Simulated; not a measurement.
# Pt5Al10, PBE: a self-consistent calculation at fixed positions

Program: an electronic-structure code (development build), plane waves with its own PAW datasets. The cell is a slab in vacuum. It was generated, and needn't be a real material.

## Input

Lengths are in Å, energies in eV and positions fractional. Keys for the starting density, mixing and convergence are left out.

```yaml
crystal:
  lattice:
    - [4.205786, 0.0, 0.0]
    - [-2.114417, -3.633805, 0.0]
    - [0.0, 0.0, 32.06399458]
  atoms:
    - { symbol: Pt, position: [0.200859, 0.730003, 0.27903297] }
    - { symbol: Pt, position: [0.49087, 0.542542, 0.38613249] }
    - { symbol: Pt, position: [0.861481, 0.134014, 0.49052757] }
    - { symbol: Pt, position: [0.258425, 0.909982, 0.61302574] }
    - { symbol: Pt, position: [0.525962, 0.528117, 0.71000391] }
    - { symbol: Al, position: [0.55196, 0.58521, 0.31557824] }
    - { symbol: Al, position: [0.840635, 0.089467, 0.42169433] }
    - { symbol: Al, position: [0.128386, 0.802832, 0.5279009] }
    - { symbol: Al, position: [0.454706, 0.511148, 0.63471618] }
    - { symbol: Al, position: [0.785414, 0.163191, 0.73490515] }
    - { symbol: Al, position: [0.795706, 0.127858, 0.26509486] }
    - { symbol: Al, position: [0.191159, 0.806145, 0.36398598] }
    - { symbol: Al, position: [0.545239, 0.554035, 0.47007739] }
    - { symbol: Al, position: [0.741095, 0.155924, 0.5762794] }
    - { symbol: Al, position: [0.119016, 0.758888, 0.69517011] }
kpoints:
  mp_grid: { grid: [5, 5, 1], shift: [0.0, 0.0, 0.0] }
magnetization:
  spin_polarized: false
scf:
  occupations: { method: cold, width: 0.0484 }
  lower_state_search: "off"
hamiltonian:
  pseudopotentials: { kind: paw }
  xc: pbe
efield:
  axis: 3
  dipole_correction: true
  amplitude: -0.243
basis:
  ecutwfc: 420
```

## Result

- Free energy: -67994.1205 eV per cell, -4532.9414 eV per atom (its zero depends on the PAW datasets)
- Energy extrapolated to zero smearing: -67994.1200 eV per cell
- Valence electrons: 120
- k-points at the start of the run: 13
- Spin: not polarised

Electrons near each atom are the smooth valence density's integral over a sphere (radii in Å: Pt 1.40, Al 1.40). The spheres may overlap, only waves up to 11 Å⁻¹ are summed, and the values aren't ionic charges.

| Atom | Electrons |
|---|---|
| Pt 1 | 17.38 |
| Pt 2 | 17.49 |
| Pt 3 | 17.43 |
| Pt 4 | 17.40 |
| Pt 5 | 17.43 |
| Al 6 | 2.83 |
| Al 7 | 2.73 |
| Al 8 | 2.12 |
| Al 9 | 2.58 |
| Al 10 | 2.24 |
| Al 11 | 2.53 |
| Al 12 | 2.55 |
| Al 13 | 2.56 |
| Al 14 | 2.55 |
| Al 15 | 2.70 |

Long-wave Fourier components of the smooth valence density, as its integral over the cell times exp(-iG·r), in electrons:

| h k l | d, Å | Re | Im |
|---|---|---|---|
| 0 0 1 | 32.064 | -70.4 | -1.37 |
| 0 0 2 | 16.032 | -11.2 | 0.30 |
| 0 0 3 | 10.688 | 27.9 | -1.35 |
| 0 0 4 | 8.016 | 7.55 | 6.56 |
| 0 0 5 | 6.413 | -17.5 | -8.45 |
| 0 0 6 | 5.344 | -7.65 | 2.97 |
| 0 0 7 | 4.581 | 9.30 | 0.49 |
| 0 0 8 | 4.008 | 30.2 | 6.20 |
| 1 -1 0 | 3.645 | 2.15 | 5.56 |
| 1 0 0 | 3.635 | -14.2 | -12.2 |
| 0 1 0 | 3.634 | -6.79 | 16.6 |
| 1 -1 1 | 3.622 | 6.06 | 3.11 |
| 1 -1 -1 | 3.622 | -11.1 | -18.7 |
| 1 0 1 | 3.612 | -0.34 | -6.32 |

This state isn't known to be the ground state.
